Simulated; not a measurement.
# Os2Si2Cu, PBE +U: a self-consistent calculation at fixed positions

Program: an electronic-structure code (development build), plane waves with its own PAW datasets. The cell is a crystal's, with a point defect. It was generated, and needn't be a real material.

## Input

Lengths are in Å, energies in eV and positions fractional. Keys for the starting density, mixing and convergence are left out.

```yaml
crystal:
  lattice:
    - [-0.059066, 3.851208, -0.043455]
    - [3.924869, -0.059066, -0.015682]
    - [1.951686, 1.948124, -4.649039]
  atoms:
    - { symbol: Os, position: [0.753046, 0.227328, 0.52602], spin: 2, spin_axis: [-0.79375, -0.52776, -0.30237] }
    - { symbol: Os, position: [0.287359, 0.805092, 0.465493], spin: 2, spin_axis: [-0.71981, 0.58865, 0.36792] }
    - { symbol: Si, position: [0.337973, 0.379486, 0.27246] }
    - { symbol: Si, position: [0.603804, 0.610219, 0.757903] }
    - { symbol: Cu, position: [0.994757, 0.026912, 0.984825], spin: 1, spin_axis: [-0.56075, 0.27785, -0.77998] }
kpoints:
  mp_grid: { grid: [5, 5, 4], shift: [0.0, 0.0, 0.0] }
magnetization:
  noncollinear: true
  spin_orbit: false
scf:
  occupations: { method: methfessel_paxton, width: 0.2224 }
hamiltonian:
  pseudopotentials: { kind: paw }
  xc: pbe
  hubbard:
    projectors: all-electron-ortho-atomic
    sites: [{ species: Cu, l: d, u_eff: 1.6 }]
basis:
  ecutwfc: 420
```

## Result

- Free energy: -30662.9722 eV per cell, -6132.5944 eV per atom (its zero depends on the PAW datasets)
- Energy extrapolated to zero smearing: -30662.9704 eV per cell
- Valence electrons: 59
- k-points at the start of the run: 100
- Spin: spinor wavefunctions, with every site's spin moment under 0.01 μB

Electrons near each atom are the smooth valence density's integral over a sphere (radii in Å: Os 1.40, Si 1.40, Cu 1.40). The spheres may overlap, only waves up to 11 Å⁻¹ are summed, and the values aren't ionic charges.

| Atom | Electrons |
|---|---|
| Os 1 | 15.64 |
| Os 2 | 15.62 |
| Si 3 | 5.21 |
| Si 4 | 4.53 |
| Cu 5 | 18.31 |

Eigenvalues of the Hubbard occupation matrices (spin and orbital together):

- Cu 5 3d: 0.96 0.96 0.98 0.98 0.98 0.98 0.98 0.98 0.99 0.99

Long-wave Fourier components of the smooth valence density, as its integral over the cell times exp(-iG·r), in electrons:

| h k l | d, Å | Re | Im |
|---|---|---|---|
| 0 0 1 | 4.619 | -8.02 | 0.95 |
| 0 1 1 | 3.622 | 12.3 | -0.91 |
| 0 1 0 | 3.600 | 18.1 | -3.27 |
| 1 0 1 | 3.582 | 11.3 | 1.99 |
| 1 0 0 | 3.525 | 11.1 | 0.40 |
| 1 -1 0 | 2.791 | -1.20 | 3.57 |
| 1 1 1 | 2.707 | -0.31 | 2.96 |
| 0 1 2 | 2.432 | 12.1 | 0.27 |
| 1 0 2 | 2.432 | 17.4 | 2.66 |
| 0 1 -1 | 2.412 | 7.51 | -2.56 |
| 1 -1 1 | 2.400 | 25.5 | 3.78 |
| 1 0 -1 | 2.378 | 17.5 | -1.17 |
| 1 -1 -1 | 2.377 | 26.3 | 0.62 |
| 1 1 2 | 2.358 | 26.0 | -1.73 |

This state isn't known to be the ground state.
